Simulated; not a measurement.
# NaBeH3, r2SCAN: a self-consistent calculation at fixed positions

Program: an electronic-structure code (development build), plane waves with its own PAW datasets. The cell is strained, with displaced atoms. It was generated, and needn't be a real material.

## Input

Lengths are in Å, energies in eV and positions fractional. Keys for the starting density, mixing and convergence are left out.

```yaml
crystal:
  lattice:
    - [3.343786, -0.044041, 0.041931]
    - [-0.044041, 3.327327, 0.016424]
    - [0.041931, 0.016424, 3.357721]
  atoms:
    - { symbol: Na, position: [0.500819, 0.500456, 0.493189] }
    - { symbol: Be, position: [0.014139, 0.998286, 0.006572] }
    - { symbol: H, position: [0.009622, 0.008372, 0.509463] }
    - { symbol: H, position: [0.489156, 0.008731, 0.985001] }
    - { symbol: H, position: [0.012631, 0.50387, 0.016552] }
kpoints:
  mp_grid: { grid: [5, 5, 5], shift: [0.0, 0.0, 0.0] }
magnetization:
  spin_polarized: false
scf:
  occupations: { method: cold, width: 0.0265 }
  lower_state_search: "off"
hamiltonian:
  pseudopotentials: { kind: paw }
  xc: r2scan
basis:
  ecutwfc: 500
```

## Result

- Free energy: -1630.3338 eV per cell, -326.0668 eV per atom (its zero depends on the PAW datasets)
- Energy extrapolated to zero smearing: -1630.3338 eV per cell
- Valence electrons: 14
- k-points at the start of the run: 63
- Spin: not polarised

Electrons near each atom are the smooth valence density's integral over a sphere (radii in Å: Na 1.40, Be 1.31, H 0.66). The spheres may overlap, only waves up to 11 Å⁻¹ are summed, and the values aren't ionic charges.

| Atom | Electrons |
|---|---|
| Na 1 | 8.41 |
| Be 2 | 2.06 |
| H 3 | 0.71 |
| H 4 | 0.71 |
| H 5 | 0.71 |

Long-wave Fourier components of the smooth valence density, as its integral over the cell times exp(-iG·r), in electrons:

| h k l | d, Å | Re | Im |
|---|---|---|---|
| 0 0 1 | 3.357 | -5.47 | -0.29 |
| 1 0 0 | 3.342 | -5.48 | -0.21 |
| 0 1 0 | 3.326 | -5.47 | -0.04 |
| 1 0 1 | 2.399 | 5.54 | 0.04 |
| 1 -1 0 | 2.390 | 5.53 | -0.12 |
| 0 1 1 | 2.375 | 5.51 | 0.41 |
| 0 1 -1 | 2.351 | 5.46 | -0.40 |
| 1 0 -1 | 2.339 | 5.44 | -0.29 |
| 1 1 0 | 2.327 | 5.43 | -0.09 |
| 1 -1 1 | 1.957 | -6.68 | -0.23 |
| 1 -1 -1 | 1.937 | -6.62 | 0.14 |
| 1 1 1 | 1.935 | -6.61 | -0.07 |
| 1 1 -1 | 1.891 | -6.47 | 0.30 |
| 0 0 2 | 1.678 | 5.59 | 0.34 |

This state isn't known to be the ground state.
